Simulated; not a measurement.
# In4S8Cd2, a composed functional: a self-consistent calculation at fixed positions

Program: an electronic-structure code (development build), plane waves with its own PAW datasets. The cell is disordered. It was generated, and needn't be a real material.

## Input

Lengths are in Å, energies in eV and positions fractional. Keys for the starting density, mixing and convergence are left out.

```yaml
crystal:
  lattice:
    - [7.153526, -0.843897, 0.292131]
    - [-0.293166, 5.655287, 0.318741]
    - [0.520438, -0.474503, 7.348826]
  atoms:
    - { symbol: In, position: [0.767137, 0.13594, 0.508734] }
    - { symbol: In, position: [0.291888, 0.074728, 0.050607] }
    - { symbol: In, position: [0.118466, 0.161175, 0.701954] }
    - { symbol: In, position: [0.159549, 0.540703, 0.177852] }
    - { symbol: S, position: [0.547328, 0.778447, 0.737285] }
    - { symbol: S, position: [0.032111, 0.679812, 0.604534] }
    - { symbol: S, position: [0.819872, 0.391103, 0.834664] }
    - { symbol: S, position: [0.375357, 0.552431, 0.472527] }
    - { symbol: S, position: [0.347015, 0.988453, 0.413237] }
    - { symbol: S, position: [0.492481, 0.323003, 0.740799] }
    - { symbol: S, position: [0.547814, 0.505712, 0.057398] }
    - { symbol: S, position: [0.970978, 0.787082, 0.948644] }
    - { symbol: Cd, position: [0.698721, 0.047721, 0.11163] }
    - { symbol: Cd, position: [0.767106, 0.632506, 0.347751] }
kpoints:
  mp_grid: { grid: [3, 3, 3], shift: [0.0, 0.0, 0.0] }
magnetization:
  spin_polarized: false
scf:
  occupations: { method: fermi_dirac }
  lower_state_search: "off"
hamiltonian:
  pseudopotentials: { kind: paw }
  xc: { exchange: r2scan, correlation: pbesol }
basis:
  ecutwfc: 500
```

## Result

- Free energy: -46300.1570 eV per cell, -3307.1541 eV per atom (its zero depends on the PAW datasets)
- Energy extrapolated to zero smearing: -46300.0496 eV per cell
- Valence electrons: 140
- k-points at the start of the run: 14
- Spin: not polarised

Electrons near each atom are the smooth valence density's integral over a sphere (radii in Å: In 1.40, S 1.32, Cd 1.40). The spheres may overlap, only waves up to 11 Å⁻¹ are summed, and the values aren't ionic charges.

| Atom | Electrons |
|---|---|
| In 1 | 11.35 |
| In 2 | 11.34 |
| In 3 | 11.33 |
| In 4 | 11.32 |
| S 5 | 5.12 |
| S 6 | 5.18 |
| S 7 | 5.26 |
| S 8 | 5.14 |
| S 9 | 5.16 |
| S 10 | 5.24 |
| S 11 | 5.24 |
| S 12 | 5.26 |
| Cd 13 | 18.58 |
| Cd 14 | 18.61 |

Long-wave Fourier components of the smooth valence density, as the integral over the cell of the density times exp(-iG·r), in electrons:

| h k l | d, Å | Re | Im |
|---|---|---|---|
| 0 0 1 | 7.331 | 2.53 | -15.0 |
| 1 0 0 | 7.060 | -0.31 | 18.0 |
| 0 1 0 | 5.593 | 6.65 | -3.17 |
| 1 0 1 | 5.413 | 8.11 | -2.42 |
| 1 0 -1 | 4.811 | -18.1 | -13.3 |
| 1 -1 0 | 4.787 | 0.15 | -1.16 |
| 0 1 1 | 4.464 | 26.2 | -0.47 |
| 0 1 -1 | 4.430 | -2.88 | -11.4 |
| 1 -1 1 | 4.149 | -3.95 | 8.78 |
| 1 1 0 | 4.069 | -11.3 | 5.69 |
| 1 -1 -1 | 3.881 | -6.48 | -9.13 |
| 1 1 1 | 3.674 | 10.0 | 23.2 |
| 0 0 2 | 3.665 | 3.09 | -16.0 |
| 2 0 0 | 3.530 | -33.1 | -10.4 |

This state isn't known to be the ground state.
